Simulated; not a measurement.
# RbHgN3O6, r2SCAN: a self-consistent calculation at fixed positions

Program: an electronic-structure code (development build), plane waves with its own PAW datasets. The cell is a slab in vacuum. It was generated, and needn't be a real material.

## Input

Lengths are in Å, energies in eV and positions fractional. Keys for the starting density, mixing and convergence are left out.

```yaml
crystal:
  lattice:
    - [5.514103, 0.0, 0.0]
    - [0.214189, -5.463904, 0.0]
    - [0.0, 0.0, 16.069001]
  atoms:
    - { symbol: Rb, position: [0.985197, 0.063381, 0.212723] }
    - { symbol: Hg, position: [0.514083, 0.493083, 0.048937] }
    - { symbol: "N", position: [0.52593, 0.534512, 0.218154] }
    - { symbol: "N", position: [0.514521, 0.981122, 0.043725] }
    - { symbol: "N", position: [0.982772, 0.5265, 0.046714] }
    - { symbol: O, position: [0.474793, 0.290629, 0.212598] }
    - { symbol: O, position: [0.495558, 0.783641, 0.212594] }
    - { symbol: O, position: [0.245712, 0.987406, 0.054791] }
    - { symbol: O, position: [0.773076, 0.985305, 0.047504] }
    - { symbol: O, position: [0.007608, 0.581697, 0.294762] }
    - { symbol: O, position: [0.0194, 0.561637, 0.135893] }
kpoints:
  mp_grid: { grid: [3, 4, 1], shift: [0.0, 0.5, 0.0] }
magnetization:
  spin_polarized: false
scf:
  occupations: { method: fermi_dirac, width: 0.0401 }
  lower_state_search: "off"
hamiltonian:
  pseudopotentials: { kind: paw }
  xc: r2scan
basis:
  ecutwfc: 500
```

## Result

- Free energy: -21644.4103 eV per cell, -1967.6737 eV per atom (its zero depends on the PAW datasets)
- Energy extrapolated to zero smearing: -21644.3447 eV per cell
- Valence electrons: 80
- k-points at the start of the run: 6
- Spin: not polarised

Electrons near each atom are the smooth valence density's integral over a sphere (radii in Å: Rb 1.40, Hg 1.40, N 1.02, O 0.95). The spheres may overlap, only waves up to 11 Å⁻¹ are summed, and the values aren't ionic charges.

| Atom | Electrons |
|---|---|
| Rb 1 | 7.46 |
| Hg 2 | 18.42 |
| N 3 | 5.12 |
| N 4 | 4.83 |
| N 5 | 4.49 |
| O 6 | 5.59 |
| O 7 | 5.58 |
| O 8 | 5.43 |
| O 9 | 5.50 |
| O 10 | 5.23 |
| O 11 | 5.49 |

Long-wave Fourier components of the smooth valence density, as the integral over the cell of the density times exp(-iG·r), in electrons:

| h k l | d, Å | Re | Im |
|---|---|---|---|
| 0 0 1 | 16.069 | 47.3 | -47.4 |
| 0 0 2 | 8.034 | 5.03 | -35.5 |
| 1 0 0 | 5.510 | -13.0 | 1.73 |
| 0 1 0 | 5.464 | -14.3 | 4.57 |
| 0 0 3 | 5.356 | 7.98 | -11.2 |
| 1 0 1 | 5.212 | -14.7 | 5.06 |
| 1 0 -1 | 5.212 | -14.8 | -1.26 |
| 0 1 1 | 5.173 | -4.13 | 9.98 |
| 0 1 -1 | 5.173 | -10.1 | -6.99 |
| 1 0 2 | 4.544 | -9.92 | 11.7 |
| 1 0 -2 | 4.544 | -10.7 | -7.56 |
| 0 1 2 | 4.518 | -0.85 | 4.35 |
| 0 1 -2 | 4.518 | -1.93 | -4.52 |
| 0 0 4 | 4.017 | 20.3 | -18.6 |

This state isn't known to be the ground state.
